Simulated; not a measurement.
# Ba2PdO3, r2SCAN with spin-orbit coupling: a self-consistent calculation at fixed positions

Program: an electronic-structure code (development build), plane waves with its own PAW datasets. The cell is strained, with displaced atoms. It was generated, and needn't be a real material.

## Input

Lengths are in Å, energies in eV and positions fractional. Keys for the starting density, mixing and convergence are left out.

```yaml
crystal:
  lattice:
    - [0.036378, -0.009366, 3.974175]
    - [0.041178, -4.128204, 0.009961]
    - [6.64123, 2.001492, -1.92884]
  atoms:
    - { symbol: Ba, position: [0.301626, 0.340495, 0.711931] }
    - { symbol: Ba, position: [0.650047, 0.661023, 0.274914] }
    - { symbol: Pd, position: [0.988886, 0.973854, 0.985465], spin: 1, spin_axis: [0.92246, 0.27801, -0.26791] }
    - { symbol: O, position: [0.975783, 0.454533, 0.969518] }
    - { symbol: O, position: [0.16172, 0.211719, 0.311752] }
    - { symbol: O, position: [0.844298, 0.864487, 0.687511] }
kpoints:
  mp_grid: { grid: [5, 5, 3], shift: [0.5, 0.5, 0.0] }
magnetization:
  noncollinear: true
  spin_orbit: true
scf:
  occupations: { method: fermi_dirac }
hamiltonian:
  pseudopotentials: { kind: paw_fr }
  xc: r2scan
basis:
  ecutwfc: 500
```

## Result

- Free energy: -20591.0144 eV per cell, -3431.8357 eV per atom (its zero depends on the PAW datasets)
- Energy extrapolated to zero smearing: -20591.0120 eV per cell
- Valence electrons: 56
- k-points at the start of the run: 75
- Spin: spinor wavefunctions, with every site's spin moment under 0.01 μB

Electrons near each atom are the smooth valence density's integral over a sphere (radii in Å: Ba 1.40, Pd 1.40, O 0.95). The spheres may overlap, only waves up to 11 Å⁻¹ are summed, and the values aren't ionic charges.

| Atom | Electrons |
|---|---|
| Ba 1 | 7.44 |
| Ba 2 | 7.37 |
| Pd 3 | 17.46 |
| O 4 | 5.70 |
| O 5 | 5.58 |
| O 6 | 5.64 |

Long-wave Fourier components of the smooth valence density, as its integral over the cell times exp(-iG·r), in electrons:

| h k l | d, Å | Re | Im |
|---|---|---|---|
| 0 0 1 | 6.678 | 14.4 | 2.46 |
| 0 1 0 | 3.966 | 7.73 | -0.39 |
| 0 1 -1 | 3.921 | 7.64 | -0.68 |
| 1 0 0 | 3.828 | 19.6 | 0.87 |
| 1 0 -1 | 3.789 | 16.8 | -1.42 |
| 0 0 2 | 3.339 | 2.16 | 3.37 |
| 0 1 1 | 3.058 | 5.02 | 3.27 |
| 0 1 -2 | 2.997 | 4.24 | 1.88 |
| 1 0 1 | 2.992 | 13.1 | 4.75 |
| 1 0 -2 | 2.938 | 11.8 | -1.72 |
| 1 1 -1 | 2.869 | 21.2 | -1.12 |
| 1 -1 0 | 2.856 | 21.4 | 2.41 |
| 1 1 0 | 2.663 | -0.34 | 1.31 |
| 1 -1 -1 | 2.627 | 1.83 | -1.49 |

This state isn't known to be the ground state.
